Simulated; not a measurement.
# O6Eu2Ge2, PBE: a self-consistent calculation at fixed positions

Program: an electronic-structure code (development build), plane waves with its own PAW datasets. The cell is a known structure type with other elements put in, then strained and with its atoms displaced. It was generated, and needn't be a real material.

## Input

Lengths are in Å, energies in eV and positions fractional. Keys for the starting density, mixing and convergence are left out.

```yaml
crystal:
  lattice:
    - [2.73158, 4.486674, -0.120345]
    - [-2.727012, 4.484037, -0.021729]
    - [-0.09779, -3.070306, 5.481845]
  atoms:
    - { symbol: O, position: [0.560275, 0.966567, 0.71436] }
    - { symbol: O, position: [0.183967, 0.56069, 0.720074] }
    - { symbol: O, position: [0.969515, 0.185576, 0.713307] }
    - { symbol: O, position: [0.433408, 0.049526, 0.282246] }
    - { symbol: O, position: [0.816049, 0.446219, 0.287392] }
    - { symbol: O, position: [0.031032, 0.829374, 0.293328] }
    - { symbol: Eu, position: [0.360121, 0.358804, 0.095964] }
    - { symbol: Eu, position: [0.629044, 0.62578, 0.88679] }
    - { symbol: Ge, position: [0.16148, 0.16676, 0.475974] }
    - { symbol: Ge, position: [0.838758, 0.831689, 0.523312] }
kpoints:
  mp_grid: { grid: [4, 4, 4], shift: [0.5, 0.0, 0.5] }
magnetization:
  spin_polarized: false
scf:
  occupations: { method: fermi_dirac, width: 0.077 }
  lower_state_search: "off"
hamiltonian:
  pseudopotentials: { kind: paw }
  xc: pbe
basis:
  ecutwfc: 420
```

## Result

- Free energy: -29519.8336 eV per cell, -2951.9834 eV per atom (its zero depends on the PAW datasets)
- Energy extrapolated to zero smearing: -29519.3994 eV per cell
- Valence electrons: 98
- k-points at the start of the run: 32
- Spin: not polarised

Electrons near each atom are the smooth valence density's integral over a sphere (radii in Å: O 0.95, Eu 1.40, Ge 1.40). The spheres may overlap, only waves up to 11 Å⁻¹ are summed, and the values aren't ionic charges.

| Atom | Electrons |
|---|---|
| O 1 | 5.69 |
| O 2 | 5.72 |
| O 3 | 5.69 |
| O 4 | 5.70 |
| O 5 | 5.71 |
| O 6 | 5.68 |
| Eu 7 | 14.93 |
| Eu 8 | 14.93 |
| Ge 9 | 13.59 |
| Ge 10 | 13.51 |

Long-wave Fourier components of the smooth valence density, as its integral over the cell times exp(-iG·r), in electrons:

| h k l | d, Å | Re | Im |
|---|---|---|---|
| 0 0 1 | 5.430 | -9.37 | 1.21 |
| 0 1 0 | 4.498 | -0.69 | -1.30 |
| 1 0 0 | 4.428 | 0.18 | -0.80 |
| 1 1 -1 | 4.357 | 0.40 | -0.34 |
| 1 0 -1 | 4.129 | -15.2 | -0.16 |
| 0 1 -1 | 4.020 | -13.8 | 0.24 |
| 1 1 0 | 3.878 | -17.4 | -0.23 |
| 0 1 1 | 3.089 | -30.0 | -2.34 |
| 1 1 -2 | 3.062 | -30.1 | 0.04 |
| 1 0 1 | 2.999 | -29.5 | -1.84 |
| 1 0 -2 | 2.731 | 12.2 | -1.07 |
| 1 -1 0 | 2.728 | 25.3 | -0.85 |
| 0 0 2 | 2.715 | -0.88 | 1.10 |
| 0 1 -2 | 2.652 | 11.5 | 0.19 |

This state isn't known to be the ground state.
